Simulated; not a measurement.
# LaSi2, PBE: a self-consistent calculation at fixed positions

Program: an electronic-structure code (development build), plane waves with its own PAW datasets. The cell is disordered. It was generated, and needn't be a real material.

## Input

Lengths are in Å, energies in eV and positions fractional. Keys for the starting density, mixing and convergence are left out.

```yaml
crystal:
  lattice:
    - [3.41867, 0.270286, 0.039246]
    - [-0.129731, 4.110014, -0.031434]
    - [0.311672, -0.160092, 4.030472]
  atoms:
    - { symbol: La, position: [0.526906, 0.687116, 0.379675] }
    - { symbol: Si, position: [0.057043, 0.542151, 0.887998] }
    - { symbol: Si, position: [0.95611, 0.05061, 0.775642] }
kpoints:
  mp_grid: { grid: [5, 5, 5], shift: [0.0, 0.5, 0.5] }
magnetization:
  spin_polarized: false
scf:
  occupations: { method: fermi_dirac }
  lower_state_search: "off"
hamiltonian:
  pseudopotentials: { kind: paw }
  xc: pbe
basis:
  ecutwfc: 420
```

## Result

- Free energy: -7519.5077 eV per cell, -2506.5026 eV per atom (its zero depends on the PAW datasets)
- Energy extrapolated to zero smearing: -7519.4772 eV per cell
- Valence electrons: 19
- k-points at the start of the run: 63
- Spin: not polarised

Electrons near each atom are the smooth valence density's integral over a sphere (radii in Å: La 1.40, Si 1.40). The spheres may overlap, only waves up to 11 Å⁻¹ are summed, and the values aren't ionic charges.

| Atom | Electrons |
|---|---|
| La 1 | 8.68 |
| Si 2 | 4.14 |
| Si 3 | 3.82 |

Long-wave Fourier components of the smooth valence density, as its integral over the cell times exp(-iG·r), in electrons:

| h k l | d, Å | Re | Im |
|---|---|---|---|
| 0 1 0 | 4.102 | -2.48 | 5.72 |
| 0 0 1 | 4.025 | -2.56 | -0.82 |
| 1 0 0 | 3.413 | -1.93 | 0.70 |
| 0 1 -1 | 2.954 | -2.20 | -3.87 |
| 0 1 1 | 2.799 | 2.75 | -1.05 |
| 1 0 1 | 2.723 | 3.42 | 2.86 |
| 1 1 0 | 2.693 | 0.87 | -2.76 |
| 1 -1 0 | 2.559 | 1.44 | 2.90 |
| 1 0 -1 | 2.497 | 2.07 | -3.10 |
| 1 1 1 | 2.274 | -2.07 | 1.40 |
| 1 -1 1 | 2.264 | 0.04 | -2.03 |
| 1 1 -1 | 2.204 | 0.97 | 1.68 |
| 1 -1 -1 | 2.069 | -1.63 | -0.39 |
| 0 2 0 | 2.051 | -1.10 | -1.17 |

This state isn't known to be the ground state.
